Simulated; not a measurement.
# HgCl2, PBE: a self-consistent calculation at fixed positions

Program: an electronic-structure code (development build), plane waves with its own PAW datasets. The cell is a known structure type with other elements put in, at an estimated volume. It was generated, and needn't be a real material.

## Input

Lengths are in Å, energies in eV and positions fractional. Keys for the starting density, mixing and convergence are left out.

```yaml
crystal:
  lattice:
    - [0.0, 3.224536, 3.224536]
    - [3.224536, 0.0, 3.224536]
    - [3.224536, 3.224536, 0.0]
  atoms:
    - { symbol: Hg, position: [0.0, 0.0, 0.0] }
    - { symbol: Cl, position: [0.25, 0.25, 0.25] }
    - { symbol: Cl, position: [0.75, 0.75, 0.75] }
kpoints:
  mp_grid: { grid: [5, 5, 5], shift: [0.0, 0.0, 0.0] }
magnetization:
  spin_polarized: false
scf:
  occupations: { method: fermi_dirac, width: 0.0872 }
  lower_state_search: "off"
hamiltonian:
  pseudopotentials: { kind: paw }
  xc: pbe
basis:
  ecutwfc: 420
```

## Result

- Free energy: -15973.3468 eV per cell, -5324.4489 eV per atom (its zero depends on the PAW datasets)
- Energy extrapolated to zero smearing: -15973.3437 eV per cell
- Valence electrons: 34
- k-points at the start of the run: 10
- Spin: not polarised

Electrons near each atom are the smooth valence density's integral over a sphere (radii in Å: Hg 1.40, Cl 1.28). The spheres may overlap, only waves up to 11 Å⁻¹ are summed, and the values aren't ionic charges.

| Atom | Electrons |
|---|---|
| Hg 1 | 18.33 |
| Cl 2 | 6.20 |
| Cl 3 | 6.20 |

Long-wave Fourier components of the smooth valence density, as the integral over the cell of the density times exp(-iG·r), in electrons:

| h k l | d, Å | Re | Im |
|---|---|---|---|
| 0 1 0 | 3.723 | 14.4 | 0.00 |
| 1 0 0 | 3.723 | 14.4 | 0.00 |
| 1 1 1 | 3.723 | 14.4 | 0.00 |
| 0 0 1 | 3.723 | 14.4 | 0.00 |
| 0 1 1 | 3.224 | 5.44 | 0.00 |
| 1 0 1 | 3.224 | 5.44 | 0.00 |
| 1 1 0 | 3.224 | 5.44 | 0.00 |
| 1 -1 0 | 2.280 | 13.6 | 0.00 |
| 0 1 -1 | 2.280 | 13.6 | 0.00 |
| 1 0 -1 | 2.280 | 13.6 | 0.00 |
| 1 1 2 | 2.280 | 13.6 | 0.00 |
| 1 2 1 | 2.280 | 13.6 | 0.00 |
| 2 1 1 | 2.280 | 13.6 | 0.00 |
| 0 2 1 | 1.944 | 7.48 | 0.00 |

This state isn't known to be the ground state.
